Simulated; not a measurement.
# Ba2Br2F2, r2SCAN: a self-consistent calculation at fixed positions

Program: an electronic-structure code (development build), plane waves with its own PAW datasets. The cell is a slab in vacuum. It was generated, and needn't be a real material.

## Input

Lengths are in Å, energies in eV and positions fractional. Keys for the starting density, mixing and convergence are left out.

```yaml
crystal:
  lattice:
    - [7.530773, 0.0, 0.0]
    - [-0.066798, 6.397265, 0.0]
    - [0.0, 0.0, 18.7156835]
  atoms:
    - { symbol: Ba, position: [0.152505, 0.868974, 0.5389974] }
    - { symbol: Ba, position: [0.819734, 0.388233, 0.54583545] }
    - { symbol: Br, position: [0.694686, 0.883885, 0.54046779] }
    - { symbol: Br, position: [0.341727, 0.355177, 0.53669116] }
    - { symbol: F, position: [0.996129, 0.637021, 0.45416455] }
    - { symbol: F, position: [0.002964, 0.113245, 0.46167082] }
kpoints:
  mp_grid: { grid: [3, 3, 1], shift: [0.5, 0.0, 0.0] }
magnetization:
  spin_polarized: false
scf:
  occupations: { method: fermi_dirac }
  lower_state_search: "off"
hamiltonian:
  pseudopotentials: { kind: paw }
  xc: r2scan
efield:
  axis: 3
  dipole_correction: true
basis:
  ecutwfc: 500
```

## Result

- Free energy: -19144.3131 eV per cell, -3190.7188 eV per atom (its zero depends on the PAW datasets)
- Energy extrapolated to zero smearing: -19144.3131 eV per cell
- Valence electrons: 48
- k-points at the start of the run: 5
- Spin: not polarised

Electrons near each atom are the smooth valence density's integral over a sphere (radii in Å: Ba 1.40, Br 1.40, F 0.96). The spheres may overlap, only waves up to 11 Å⁻¹ are summed, and the values aren't ionic charges.

| Atom | Electrons |
|---|---|
| Ba 1 | 7.34 |
| Ba 2 | 7.27 |
| Br 3 | 6.09 |
| Br 4 | 6.07 |
| F 5 | 6.68 |
| F 6 | 6.69 |

Long-wave Fourier components of the smooth valence density, as the integral over the cell of the density times exp(-iG·r), in electrons:

| h k l | d, Å | Re | Im |
|---|---|---|---|
| 0 0 1 | 18.716 | -45.4 | 4.42 |
| 0 0 2 | 9.358 | 38.4 | -7.55 |
| 1 0 0 | 7.530 | 16.2 | 1.30 |
| 1 0 1 | 6.986 | -16.1 | -4.31 |
| 1 0 -1 | 6.986 | -14.8 | 2.06 |
| 0 1 0 | 6.397 | 0.96 | 0.66 |
| 0 0 3 | 6.239 | -28.4 | 8.66 |
| 0 1 1 | 6.053 | -0.50 | -0.61 |
| 0 1 -1 | 6.053 | -1.51 | -0.58 |
| 1 0 2 | 5.867 | 14.6 | 6.67 |
| 1 0 -2 | 5.867 | 12.2 | -5.36 |
| 0 1 2 | 5.281 | 0.23 | 0.46 |
| 0 1 -2 | 5.281 | 2.02 | 0.36 |
| 1 -1 0 | 4.901 | 1.38 | -4.07 |

This state isn't known to be the ground state.
